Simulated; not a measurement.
# F11NaBr2Ag, r2SCAN: a self-consistent calculation at fixed positions

Program: an electronic-structure code (development build), plane waves with its own PAW datasets. The cell is a known structure type with other elements put in, then strained and with its atoms displaced. It was generated, and needn't be a real material.

## Input

Lengths are in Å, energies in eV and positions fractional. Keys for the starting density, mixing and convergence are left out.

```yaml
crystal:
  lattice:
    - [8.28666, -0.04181, 0.050336]
    - [-0.727629, 6.059402, -0.012492]
    - [-2.233348, -2.010983, 5.359413]
  atoms:
    - { symbol: F, position: [0.337629, 0.730867, 0.583629] }
    - { symbol: F, position: [0.637466, 0.296777, 0.412442] }
    - { symbol: F, position: [0.0207, 0.370836, 0.347167] }
    - { symbol: F, position: [0.975541, 0.641103, 0.638762] }
    - { symbol: Na, position: [0.996948, 0.976967, 0.033476] }
    - { symbol: F, position: [0.49946, 0.483721, 0.002977] }
    - { symbol: F, position: [0.339344, 0.195279, 0.519] }
    - { symbol: F, position: [0.708835, 0.806393, 0.486033] }
    - { symbol: Br, position: [0.244103, 0.485109, 0.747397] }
    - { symbol: Br, position: [0.775392, 0.466484, 0.275937] }
    - { symbol: F, position: [0.107401, 0.24646, 0.866486] }
    - { symbol: F, position: [0.881221, 0.712135, 0.15656] }
    - { symbol: F, position: [0.729283, 0.231786, 0.944634] }
    - { symbol: F, position: [0.300576, 0.826844, 0.085336] }
    - { symbol: Ag, position: [0.508623, 0.999845, 0.509479] }
kpoints:
  mp_grid: { grid: [3, 3, 4], shift: [0.0, 0.0, 0.5] }
magnetization:
  spin_polarized: false
scf:
  occupations: { method: fermi_dirac }
  lower_state_search: "off"
hamiltonian:
  pseudopotentials: { kind: paw }
  xc: r2scan
basis:
  ecutwfc: 500
```

## Result

- Free energy: -23567.4489 eV per cell, -1571.1633 eV per atom (its zero depends on the PAW datasets)
- Energy extrapolated to zero smearing: -23567.3846 eV per cell
- Valence electrons: 119
- k-points at the start of the run: 18
- Spin: not polarised

Electrons near each atom are the smooth valence density's integral over a sphere (radii in Å: F 0.96, Na 1.40, Br 1.40, Ag 1.40). The spheres may overlap, only waves up to 11 Å⁻¹ are summed, and the values aren't ionic charges.

| Atom | Electrons |
|---|---|
| F 1 | 6.56 |
| F 2 | 6.61 |
| F 3 | 6.60 |
| F 4 | 6.59 |
| Na 5 | 8.16 |
| F 6 | 6.56 |
| F 7 | 6.64 |
| F 8 | 6.61 |
| Br 9 | 5.46 |
| Br 10 | 5.84 |
| F 11 | 6.54 |
| F 12 | 6.60 |
| F 13 | 6.61 |
| F 14 | 6.56 |
| Ag 15 | 17.82 |

Long-wave Fourier components of the smooth valence density, as its integral over the cell times exp(-iG·r), in electrons:

| h k l | d, Å | Re | Im |
|---|---|---|---|
| 1 0 0 | 7.494 | -7.38 | 1.86 |
| 0 1 0 | 5.665 | 3.53 | -1.18 |
| 1 0 -1 | 5.588 | 8.62 | 1.20 |
| 0 0 1 | 5.370 | -15.3 | -2.62 |
| 1 -1 0 | 5.190 | -15.1 | -5.35 |
| 0 1 -1 | 4.845 | -10.5 | -2.74 |
| 1 1 -1 | 4.394 | 48.6 | -2.73 |
| 1 1 0 | 4.055 | -10.6 | 0.27 |
| 2 0 -1 | 3.923 | -9.11 | 1.50 |
| 1 -1 1 | 3.806 | 12.2 | 0.53 |
| 2 0 0 | 3.747 | 11.8 | 3.89 |
| 1 0 1 | 3.703 | 34.2 | -3.29 |
| 1 -1 -1 | 3.662 | 33.0 | -0.01 |
| 2 -1 0 | 3.565 | 29.9 | 1.77 |

This state isn't known to be the ground state.
